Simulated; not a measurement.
# I2Sb2Mo2, a composed functional: a self-consistent calculation at fixed positions

Program: an electronic-structure code (development build), plane waves with its own PAW datasets. The cell is a known structure type with other elements put in, at an estimated volume. It was generated, and needn't be a real material.

## Input

Lengths are in Å, energies in eV and positions fractional. Keys for the starting density, mixing and convergence are left out.

```yaml
crystal:
  lattice:
    - [4.25209425, 0.0, 0.0]
    - [0.0, 3.68514822, 0.0]
    - [0.0, 0.0, 8.45188709]
  atoms:
    - { symbol: I, position: [0.0, 0.5, 0.121] }
    - { symbol: I, position: [0.5, 0.0, 0.879] }
    - { symbol: Sb, position: [0.0, 0.0, 0.97] }
    - { symbol: Sb, position: [0.5, 0.5, 0.03] }
    - { symbol: Mo, position: [0.0, 0.0, 0.345] }
    - { symbol: Mo, position: [0.5, 0.5, 0.655] }
kpoints:
  mp_grid: { grid: [4, 5, 2], shift: [0.5, 0.5, 0.5] }
magnetization:
  spin_polarized: false
scf:
  occupations: { method: fermi_dirac }
  lower_state_search: "off"
hamiltonian:
  pseudopotentials: { kind: paw }
  xc: { exchange: { rpw86: 0.71, slater: 0.29 }, correlation: vwn5 }
basis:
  ecutwfc: 420
```

## Result

- Free energy: -38057.8535 eV per cell, -6342.9756 eV per atom (its zero depends on the PAW datasets)
- Energy extrapolated to zero smearing: -38057.7124 eV per cell
- Valence electrons: 92
- k-points at the start of the run: 6
- Spin: not polarised

Electrons near each atom are the smooth valence density's integral over a sphere (radii in Å: I 1.40, Sb 1.40, Mo 1.40). The spheres may overlap, only waves up to 11 Å⁻¹ are summed, and the values aren't ionic charges.

| Atom | Electrons |
|---|---|
| I 1 | 16.69 |
| I 2 | 16.69 |
| Sb 3 | 15.02 |
| Sb 4 | 15.02 |
| Mo 5 | 12.43 |
| Mo 6 | 12.43 |

Long-wave Fourier components of the smooth valence density, as its integral over the cell times exp(-iG·r), in electrons:

| h k l | d, Å | Re | Im |
|---|---|---|---|
| 0 0 1 | 8.452 | 35.3 | 0.00 |
| 0 0 2 | 4.226 | 14.5 | 0.00 |
| 1 0 1 | 3.799 | 0.00 | -28.1 |
| 1 0 -1 | 3.799 | 0.00 | 28.1 |
| 0 1 1 | 3.378 | 0.00 | 4.45 |
| 0 1 -1 | 3.378 | 0.00 | -4.45 |
| 1 0 2 | 2.997 | 0.00 | 0.66 |
| 1 0 -2 | 2.997 | 0.00 | -0.66 |
| 0 0 3 | 2.817 | 16.1 | 0.00 |
| 1 1 0 | 2.785 | 12.2 | 0.00 |
| 1 -1 0 | 2.785 | 12.2 | 0.00 |
| 0 1 2 | 2.777 | 0.00 | 37.9 |
| 0 1 -2 | 2.777 | 0.00 | -37.9 |
| 1 1 1 | 2.645 | -4.82 | 0.00 |

This state isn't known to be the ground state.
